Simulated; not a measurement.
# KP, a composed functional: a self-consistent calculation at fixed positions

Program: an electronic-structure code (development build), plane waves with its own PAW datasets. The cell is a known structure type with other elements put in, at an estimated volume, with no exact symmetry. It was generated, and needn't be a real material.

## Input

Lengths are in Å, energies in eV and positions fractional. Keys for the starting density, mixing and convergence are left out.

```yaml
crystal:
  lattice:
    - [0.05124198, 2.80867039, 2.8878642]
    - [2.84405231, 0.04464039, 2.8944658]
    - [2.80043816, 2.77165885, 0.08825352]
  atoms:
    - { symbol: K, position: [0.072958, 0.043974, 0.993236] }
    - { symbol: P, position: [0.513789, 0.523402, 0.489395] }
kpoints:
  mp_grid: { grid: [3, 3, 3], shift: [0, 0, 0] }
magnetization:
  spin_polarized: false
scf:
  occupations: { method: fermi_dirac }
hamiltonian:
  pseudopotentials: { kind: paw }
  xc:
    exchange: pbe
    correlation: pbe
    exx: { coeff: 0.348, omega: 0.254 }
basis:
  ecutwfc: 420
```

## Result

The hybrid ran on the mesh above. Its free energy and density were then corrected to a 6×6×6 mesh, by adding the change that a PBE run showed between the two meshes.

- Free energy: -2291.7382 eV per cell, -1145.8691 eV per atom (its zero depends on the PAW datasets)
- Valence electrons: 14
- k-points at the start of the run: 14
- Spin: not polarised

Electrons near each atom are the smooth valence density's integral over a sphere (radii in Å: K 1.40, P 1.39). The spheres may overlap, only waves up to 11 Å⁻¹ are summed, and the values aren't ionic charges.

| Atom | Electrons |
|---|---|
| K 1 | 8.15 |
| P 2 | 4.17 |

Long-wave Fourier components of the smooth valence density, as its integral over the cell times exp(-iG·r), in electrons:

| h k l | d, Å | Re | Im |
|---|---|---|---|
| 1 1 1 | 3.307 | 2.25 | -3.17 |
| 0 1 0 | 3.238 | 3.20 | -1.17 |
| 1 0 0 | 3.229 | 2.82 | -2.21 |
| 0 0 1 | 3.172 | 3.27 | 0.09 |
| 1 1 0 | 2.845 | 5.04 | -3.52 |
| 0 1 1 | 2.795 | 5.99 | -1.19 |
| 1 0 1 | 2.767 | 5.69 | -1.87 |
| 1 2 1 | 2.028 | 1.90 | -2.55 |
| 2 1 1 | 2.013 | 1.44 | -2.78 |
| 1 1 2 | 1.968 | 2.55 | -1.75 |
| 1 -1 0 | 1.965 | 3.07 | -0.50 |
| 1 0 -1 | 1.961 | 2.86 | -1.42 |
| 0 1 -1 | 1.955 | 3.04 | -0.96 |
| 2 2 1 | 1.739 | 0.39 | -2.22 |

This state isn't known to be the ground state.
